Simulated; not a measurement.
# Ni2Ag2S2, a composed functional: a self-consistent calculation at fixed positions

Program: an electronic-structure code (development build), plane waves with its own PAW datasets. The cell is a known structure type with other elements put in, then strained and with its atoms displaced. It was generated, and needn't be a real material.

## Input

Lengths are in Å, energies in eV and positions fractional. Keys for the starting density, mixing and convergence are left out.

```yaml
crystal:
  lattice:
    - [4.036678, -0.038574, 0.003075]
    - [-0.038245, 4.019029, 0.00777]
    - [0.004727, 0.012047, 6.211947]
  atoms:
    - { symbol: Ni, position: [0.259402, 0.755532, 0.097659] }
    - { symbol: Ni, position: [0.755527, 0.304017, 0.90829] }
    - { symbol: Ag, position: [0.257658, 0.172655, 0.455952] }
    - { symbol: Ag, position: [0.784929, 0.77436, 0.567936] }
    - { symbol: S, position: [0.242026, 0.267321, 0.866453] }
    - { symbol: S, position: [0.726788, 0.766424, 0.12555] }
kpoints:
  mp_grid: { grid: [3, 3, 2], shift: [0, 0, 0] }
magnetization:
  spin_polarized: false
scf:
  occupations: { method: fermi_dirac }
hamiltonian:
  pseudopotentials: { kind: paw }
  xc:
    exchange: pbe
    correlation: pbe
    exx: { coeff: 0.354, omega: 0.205 }
basis:
  ecutwfc: 420
```

## Result

The hybrid ran on the mesh above. Its free energy and density were then corrected to a 5×5×3 mesh, by adding the change that a PBE run showed between the two meshes.

- Free energy: -28668.7281 eV per cell, -4778.1214 eV per atom (its zero depends on the PAW datasets)
- Valence electrons: 86
- k-points at the start of the run: 10
- Spin: not polarised

Electrons near each atom are the smooth valence density's integral over a sphere (radii in Å: Ni 1.38, Ag 1.40, S 1.32). The spheres may overlap, only waves up to 11 Å⁻¹ are summed, and the values aren't ionic charges.

| Atom | Electrons |
|---|---|
| Ni 1 | 18.24 |
| Ni 2 | 18.20 |
| Ag 3 | 17.98 |
| Ag 4 | 17.96 |
| S 5 | 5.75 |
| S 6 | 5.85 |

Long-wave Fourier components of the smooth valence density, as its integral over the cell times exp(-iG·r), in electrons:

| h k l | d, Å | Re | Im |
|---|---|---|---|
| 0 0 1 | 6.212 | 2.52 | 2.04 |
| 1 0 0 | 4.036 | 1.80 | -0.37 |
| 0 1 0 | 4.019 | 4.72 | 2.46 |
| 1 0 1 | 3.387 | -23.4 | 4.03 |
| 1 0 -1 | 3.382 | 18.2 | -1.23 |
| 0 1 1 | 3.380 | -0.37 | -4.45 |
| 0 1 -1 | 3.368 | -22.9 | 4.07 |
| 0 0 2 | 3.106 | 29.5 | -3.39 |
| 1 -1 0 | 2.875 | 1.31 | -9.78 |
| 1 1 0 | 2.821 | -1.24 | -6.88 |
| 1 -1 -1 | 2.611 | -38.7 | 1.01 |
| 1 -1 1 | 2.608 | -36.4 | 6.71 |
| 1 1 1 | 2.572 | 35.5 | -6.50 |
| 1 1 -1 | 2.565 | 37.9 | -1.54 |

This state isn't known to be the ground state.
